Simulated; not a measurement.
# Cu2As2O7, r2SCAN: a self-consistent calculation at fixed positions

Program: an electronic-structure code (development build), plane waves with its own PAW datasets. The cell is disordered. It was generated, and needn't be a real material.

## Input

Lengths are in Å, energies in eV and positions fractional. Keys for the starting density, mixing and convergence are left out.

```yaml
crystal:
  lattice:
    - [6.30509, 0.773364, -0.002484]
    - [-0.256947, 4.850263, 0.424816]
    - [0.097989, 0.979451, 4.751736]
  atoms:
    - { symbol: Cu, position: [0.798787, 0.526634, 0.531703] }
    - { symbol: Cu, position: [0.576355, 0.76982, 0.960888] }
    - { symbol: As, position: [0.018773, 0.028907, 0.446089] }
    - { symbol: As, position: [0.216327, 0.533209, 0.285744] }
    - { symbol: O, position: [0.907203, 0.979128, 0.006331] }
    - { symbol: O, position: [0.942321, 0.424036, 0.020805] }
    - { symbol: O, position: [0.427952, 0.471788, 0.688845] }
    - { symbol: O, position: [0.203798, 0.936503, 0.876206] }
    - { symbol: O, position: [0.677281, 0.258653, 0.213807] }
    - { symbol: O, position: [0.450106, 0.105304, 0.502729] }
    - { symbol: O, position: [0.399684, 0.195064, 0.074607] }
kpoints:
  mp_grid: { grid: [3, 4, 4], shift: [0.5, 0.5, 0.0] }
magnetization:
  spin_polarized: false
scf:
  occupations: { method: gaussian, width: 0.0773 }
  lower_state_search: "off"
hamiltonian:
  pseudopotentials: { kind: paw }
  xc: r2scan
basis:
  ecutwfc: 500
```

## Result

- Free energy: -26941.8091 eV per cell, -2449.2554 eV per atom (its zero depends on the PAW datasets)
- Energy extrapolated to zero smearing: -26941.7981 eV per cell
- Valence electrons: 110
- k-points at the start of the run: 24
- Spin: not polarised

Electrons near each atom are the smooth valence density's integral over a sphere (radii in Å: Cu 1.40, As 1.40, O 0.95). The spheres may overlap, only waves up to 11 Å⁻¹ are summed, and the values aren't ionic charges.

| Atom | Electrons |
|---|---|
| Cu 1 | 17.94 |
| Cu 2 | 17.87 |
| As 3 | 13.50 |
| As 4 | 13.49 |
| O 5 | 5.30 |
| O 6 | 5.34 |
| O 7 | 5.30 |
| O 8 | 5.31 |
| O 9 | 5.26 |
| O 10 | 5.27 |
| O 11 | 5.24 |

Long-wave Fourier components of the smooth valence density, as its integral over the cell times exp(-iG·r), in electrons:

| h k l | d, Å | Re | Im |
|---|---|---|---|
| 1 0 0 | 6.335 | -0.10 | 7.60 |
| 0 1 0 | 4.665 | -8.56 | 5.67 |
| 0 0 1 | 4.650 | -1.59 | -8.15 |
| 0 1 1 | 3.889 | 2.01 | 15.1 |
| 1 1 0 | 3.866 | -2.16 | -14.3 |
| 1 0 1 | 3.795 | -24.5 | -10.8 |
| 1 0 -1 | 3.703 | -10.0 | 6.32 |
| 1 -1 0 | 3.656 | 7.82 | -1.79 |
| 1 1 1 | 3.424 | 9.47 | -4.60 |
| 1 -1 -1 | 3.215 | -8.26 | 14.7 |
| 2 0 0 | 3.168 | 3.45 | 1.36 |
| 0 1 -1 | 2.908 | 20.4 | 8.35 |
| 2 1 0 | 2.695 | 39.5 | -9.09 |
| 1 1 -1 | 2.663 | -22.3 | 2.16 |

This state isn't known to be the ground state.
